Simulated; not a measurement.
# ErMn2Sb2, PBE: a self-consistent calculation at fixed positions

Program: an electronic-structure code (development build), plane waves with its own PAW datasets. The cell is a known structure type with other elements put in, at an estimated volume. It was generated, and needn't be a real material.

## Input

Lengths are in Å, energies in eV and positions fractional. Keys for the starting density, mixing and convergence are left out.

```yaml
crystal:
  lattice:
    - [0.0, 4.30967696, 0.0]
    - [4.30967696, 0.0, 0.0]
    - [2.15483848, 2.15483848, -5.66887465]
  atoms:
    - { symbol: Er, position: [0.0, 0.0, 0.0], spin: 3.0 }
    - { symbol: Mn, position: [0.75, 0.25, 0.5], spin: -4.5 }
    - { symbol: Mn, position: [0.25, 0.75, 0.5], spin: 4.5 }
    - { symbol: Sb, position: [0.378, 0.378, 0.244] }
    - { symbol: Sb, position: [0.622, 0.622, 0.756] }
kpoints:
  mp_grid: { grid: [5, 5, 3], shift: [0.0, 0.0, 0.5] }
magnetization:
  spin_polarized: true
scf:
  occupations: { method: fermi_dirac }
hamiltonian:
  pseudopotentials: { kind: paw }
  xc: pbe
basis:
  ecutwfc: 420
```

## Result

- Free energy: -32854.9342 eV per cell, -6570.9868 eV per atom (its zero depends on the PAW datasets)
- Energy extrapolated to zero smearing: -32854.8015 eV per cell
- Valence electrons: 82
- k-points at the start of the run: 38 (the crystal's symmetry wasn't imposed)
- Spin: collinear
- Total spin moment of the cell: about 2.4 μB

Electrons near each atom are the smooth valence density's integral over a sphere (radii in Å: Er 1.40, Mn 1.40, Sb 1.40). The spheres may overlap, only waves up to 11 Å⁻¹ are summed, and the values aren't ionic charges. The spin moments are the program's own, from other spheres that don't overlap.

| Atom | Electrons | Spin moment, μB |
|---|---|---|
| Er 1 | 19.87 | 2.40 |
| Mn 2 | 14.46 | -3.02 |
| Mn 3 | 14.46 | 3.03 |
| Sb 4 | 13.43 | 0.00 |
| Sb 5 | 13.43 | 0.00 |

Long-wave Fourier components of the smooth valence density, as its integral over the cell times exp(-iG·r), in electrons:

| h k l | d, Å | Re | Im |
|---|---|---|---|
| 0 0 1 | 5.669 | -6.78 | 0.00 |
| 0 1 0 | 4.029 | 1.26 | 0.00 |
| 0 1 1 | 4.029 | 1.26 | 0.00 |
| 1 0 0 | 4.029 | 1.26 | 0.00 |
| 1 0 1 | 4.029 | 1.26 | 0.00 |
| 1 1 1 | 3.047 | 11.6 | 0.00 |
| 1 -1 0 | 3.047 | 11.6 | 0.00 |
| 0 1 2 | 2.841 | 25.3 | 0.00 |
| 0 1 -1 | 2.841 | 25.3 | 0.00 |
| 1 0 2 | 2.841 | 25.3 | 0.00 |
| 1 0 -1 | 2.841 | 25.3 | 0.00 |
| 0 0 2 | 2.834 | 17.0 | 0.00 |
| 1 1 0 | 2.684 | 33.3 | 0.00 |
| 1 1 2 | 2.684 | 33.3 | 0.00 |

This state isn't known to be the ground state. An open f shell has many self-consistent states, and a run often ends in a higher one.
